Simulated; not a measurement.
# Cl8SbI3, a composed functional: a self-consistent calculation at fixed positions

Program: an electronic-structure code (development build), plane waves with its own PAW datasets. The cell is strained, with displaced atoms. It was generated, and needn't be a real material.

## Input

Lengths are in Å, energies in eV and positions fractional. Keys for the starting density, mixing and convergence are left out.

```yaml
crystal:
  lattice:
    - [7.118766, 0.045268, 0.021654]
    - [1.090727, 7.069441, 0.002799]
    - [1.000516, 0.086179, 7.691567]
  atoms:
    - { symbol: Cl, position: [0.535899, 0.25109, 0.906843] }
    - { symbol: Cl, position: [0.510984, 0.779037, 0.07738] }
    - { symbol: Cl, position: [0.840255, 0.185899, 0.47834] }
    - { symbol: Cl, position: [0.179388, 0.772176, 0.491839] }
    - { symbol: Cl, position: [0.758085, 0.705863, 0.398364] }
    - { symbol: Cl, position: [0.262177, 0.325948, 0.563696] }
    - { symbol: Sb, position: [0.986065, 0.464894, 0.544179] }
    - { symbol: I, position: [0.993138, 0.054666, 0.007892] }
    - { symbol: I, position: [0.67132, 0.261005, 0.199648] }
    - { symbol: I, position: [0.351851, 0.76628, 0.865066] }
    - { symbol: Cl, position: [0.113486, 0.457241, 0.20462] }
    - { symbol: Cl, position: [0.909639, 0.559977, 0.778744] }
kpoints:
  mp_grid: { grid: [3, 3, 3], shift: [0.5, 0.0, 0.5] }
magnetization:
  spin_polarized: false
scf:
  occupations: { method: fermi_dirac }
  lower_state_search: "off"
hamiltonian:
  pseudopotentials: { kind: paw }
  xc: { exchange: { pbe: 0.53, rpw86: 0.47 }, correlation: pbe }
basis:
  ecutwfc: 420
```

## Result

- Free energy: -37814.9757 eV per cell, -3151.2480 eV per atom (its zero depends on the PAW datasets)
- Energy extrapolated to zero smearing: -37814.9681 eV per cell
- Valence electrons: 122
- k-points at the start of the run: 14
- Spin: not polarised

Electrons near each atom are the smooth valence density's integral over a sphere (radii in Å: Cl 1.28, Sb 1.40, I 1.40). The spheres may overlap, only waves up to 11 Å⁻¹ are summed, and the values aren't ionic charges.

| Atom | Electrons |
|---|---|
| Cl 1 | 6.09 |
| Cl 2 | 6.35 |
| Cl 3 | 6.16 |
| Cl 4 | 6.15 |
| Cl 5 | 6.15 |
| Cl 6 | 6.41 |
| Sb 7 | 13.79 |
| I 8 | 14.97 |
| I 9 | 14.89 |
| I 10 | 15.14 |
| Cl 11 | 6.15 |
| Cl 12 | 6.58 |

Long-wave Fourier components of the smooth valence density, as its integral over the cell times exp(-iG·r), in electrons:

| h k l | d, Å | Re | Im |
|---|---|---|---|
| 0 0 1 | 7.689 | 7.81 | -2.14 |
| 0 1 0 | 7.062 | -9.84 | -6.35 |
| 1 0 0 | 6.970 | 15.6 | 3.39 |
| 1 0 1 | 5.531 | 0.74 | -0.30 |
| 1 1 0 | 5.400 | 14.8 | -7.55 |
| 0 1 1 | 5.228 | 8.05 | -0.34 |
| 0 1 -1 | 5.175 | 39.8 | 4.65 |
| 1 0 -1 | 4.862 | -34.8 | -3.52 |
| 1 1 1 | 4.661 | 37.7 | -13.2 |
| 1 -1 0 | 4.614 | -26.5 | 8.24 |
| 1 1 -1 | 4.211 | 19.2 | -0.27 |
| 1 -1 1 | 4.101 | 7.72 | 2.07 |
| 0 0 2 | 3.844 | 19.3 | 0.55 |
| 1 -1 -1 | 3.826 | 7.87 | 6.78 |

This state isn't known to be the ground state.
